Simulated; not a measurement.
# Ce2Sn2Rh2, r2SCAN with spin-orbit coupling: a self-consistent calculation at fixed positions

Program: an electronic-structure code (development build), plane waves with its own PAW datasets. The cell is a known structure type with other elements put in, at an estimated volume. It was generated, and needn't be a real material.

## Input

Lengths are in Å, energies in eV and positions fractional. Keys for the starting density, mixing and convergence are left out.

```yaml
crystal:
  lattice:
    - [2.346796, 4.064769, 0.0]
    - [-2.346796, 4.064769, 0.0]
    - [0.0, 0.0, 7.661469]
  atoms:
    - { symbol: Ce, position: [0.0, 0.0, 0.02326] }
    - { symbol: Ce, position: [0.0, 0.0, 0.52326] }
    - { symbol: Sn, position: [0.6667, 0.6666, 0.8014] }
    - { symbol: Sn, position: [0.3334, 0.3333, 0.3014] }
    - { symbol: Rh, position: [0.6667, 0.6666, 0.22] }
    - { symbol: Rh, position: [0.3334, 0.3333, 0.72] }
kpoints:
  mp_grid: { grid: [5, 5, 3], shift: [0.0, 0.0, 0.5] }
magnetization:
  noncollinear: true
  spin_orbit: true
scf:
  occupations: { method: gaussian, width: 0.0522 }
hamiltonian:
  pseudopotentials: { kind: paw_fr }
  xc: r2scan
basis:
  ecutwfc: 500
```

## Result

- Free energy: -38028.1252 eV per cell, -6338.0209 eV per atom (its zero depends on the PAW datasets)
- Energy extrapolated to zero smearing: -38028.1152 eV per cell
- Valence electrons: 86
- k-points at the start of the run: 24
- Spin: spinor wavefunctions, with every site's spin moment under 0.01 μB

Electrons near each atom are the smooth valence density's integral over a sphere (radii in Å: Ce 1.40, Sn 1.40, Rh 1.40). The spheres may overlap, only waves up to 11 Å⁻¹ are summed, and the values aren't ionic charges.

| Atom | Electrons |
|---|---|
| Ce 1 | 9.25 |
| Ce 2 | 9.25 |
| Sn 3 | 12.38 |
| Sn 4 | 12.38 |
| Rh 5 | 16.17 |
| Rh 6 | 16.17 |

Long-wave Fourier components of the smooth valence density, as its integral over the cell times exp(-iG·r), in electrons:

| h k l | d, Å | Re | Im |
|---|---|---|---|
| 0 1 0 | 4.065 | -9.76 | -0.01 |
| 1 0 0 | 4.065 | -9.76 | 0.01 |
| 1 1 0 | 4.065 | -9.75 | 0.00 |
| 0 0 2 | 3.831 | -27.2 | -1.29 |
| 0 1 1 | 3.591 | 5.44 | 9.18 |
| 0 1 -1 | 3.591 | -5.45 | 9.18 |
| 1 0 1 | 3.591 | 5.45 | 9.18 |
| 1 0 -1 | 3.591 | -5.44 | 9.18 |
| 1 1 1 | 3.591 | -5.45 | -9.18 |
| 1 1 -1 | 3.591 | 5.45 | -9.18 |
| 0 1 2 | 2.788 | 22.9 | -3.18 |
| 0 1 -2 | 2.788 | 22.9 | 3.19 |
| 1 0 2 | 2.788 | 22.9 | -3.19 |
| 1 0 -2 | 2.788 | 22.9 | 3.18 |

A later search on this cell and these settings reached a lower state, so the state above isn't the ground state. An open f shell has many self-consistent states, and a run often ends in a higher one.
